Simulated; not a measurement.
# BTmRh3, PBE: a self-consistent calculation at fixed positions

Program: an electronic-structure code (development build), plane waves with its own PAW datasets. The cell matches entry 1511316 of the Crystallography Open Database, at 1.062 times its volume per atom.

## Input

Lengths are in Å, energies in eV and positions fractional. Keys for the starting density, mixing and convergence are left out.

```yaml
crystal:
  lattice:
    - [4.212572, 0.0, 0.0]
    - [0.0, 4.212572, 0.0]
    - [0.0, 0.0, 4.212572]
  atoms:
    - { symbol: B, position: [0.5, 0.5, 0.5] }
    - { symbol: Tm, position: [0.0, 0.0, 0.0] }
    - { symbol: Rh, position: [0.0, 0.5, 0.5] }
    - { symbol: Rh, position: [0.5, 0.0, 0.5] }
    - { symbol: Rh, position: [0.5, 0.5, 0.0] }
kpoints:
  mp_grid: { grid: [4, 4, 4], shift: [0.5, 0.5, 0.5] }
magnetization:
  spin_polarized: false
scf:
  occupations: { method: fermi_dirac }
  lower_state_search: "off"
hamiltonian:
  pseudopotentials: { kind: paw }
  xc: pbe
basis:
  ecutwfc: 420
```

## Result

- Free energy: -32279.0179 eV per cell, -6455.8036 eV per atom (its zero depends on the PAW datasets)
- Energy extrapolated to zero smearing: -32278.7374 eV per cell
- Valence electrons: 77
- k-points at the start of the run: 4
- Spin: not polarised

Electrons near each atom are the smooth valence density's integral over a sphere (radii in Å: B 1.15, Tm 1.40, Rh 1.40). The spheres may overlap, only waves up to 11 Å⁻¹ are summed, and the values aren't ionic charges.

| Atom | Electrons |
|---|---|
| B 1 | 3.35 |
| Tm 2 | 21.00 |
| Rh 3 | 16.36 |
| Rh 4 | 16.36 |
| Rh 5 | 16.36 |

Long-wave Fourier components of the smooth valence density, as its integral over the cell times exp(-iG·r), in electrons:

| h k l | d, Å | Re | Im |
|---|---|---|---|
| 0 0 1 | 4.213 | 3.20 | 0.00 |
| 0 1 0 | 4.213 | 3.20 | 0.00 |
| 1 0 0 | 4.213 | 3.20 | 0.00 |
| 0 1 1 | 2.979 | 6.34 | 0.00 |
| 0 1 -1 | 2.979 | 6.34 | 0.00 |
| 1 0 1 | 2.979 | 6.34 | 0.00 |
| 1 0 -1 | 2.979 | 6.34 | 0.00 |
| 1 1 0 | 2.979 | 6.34 | 0.00 |
| 1 -1 0 | 2.979 | 6.34 | 0.00 |
| 1 1 1 | 2.432 | 38.7 | 0.00 |
| 1 1 -1 | 2.432 | 38.7 | 0.00 |
| 1 -1 1 | 2.432 | 38.7 | 0.00 |
| 1 -1 -1 | 2.432 | 38.7 | 0.00 |
| 0 0 2 | 2.106 | 34.3 | 0.00 |

This state isn't known to be the ground state.
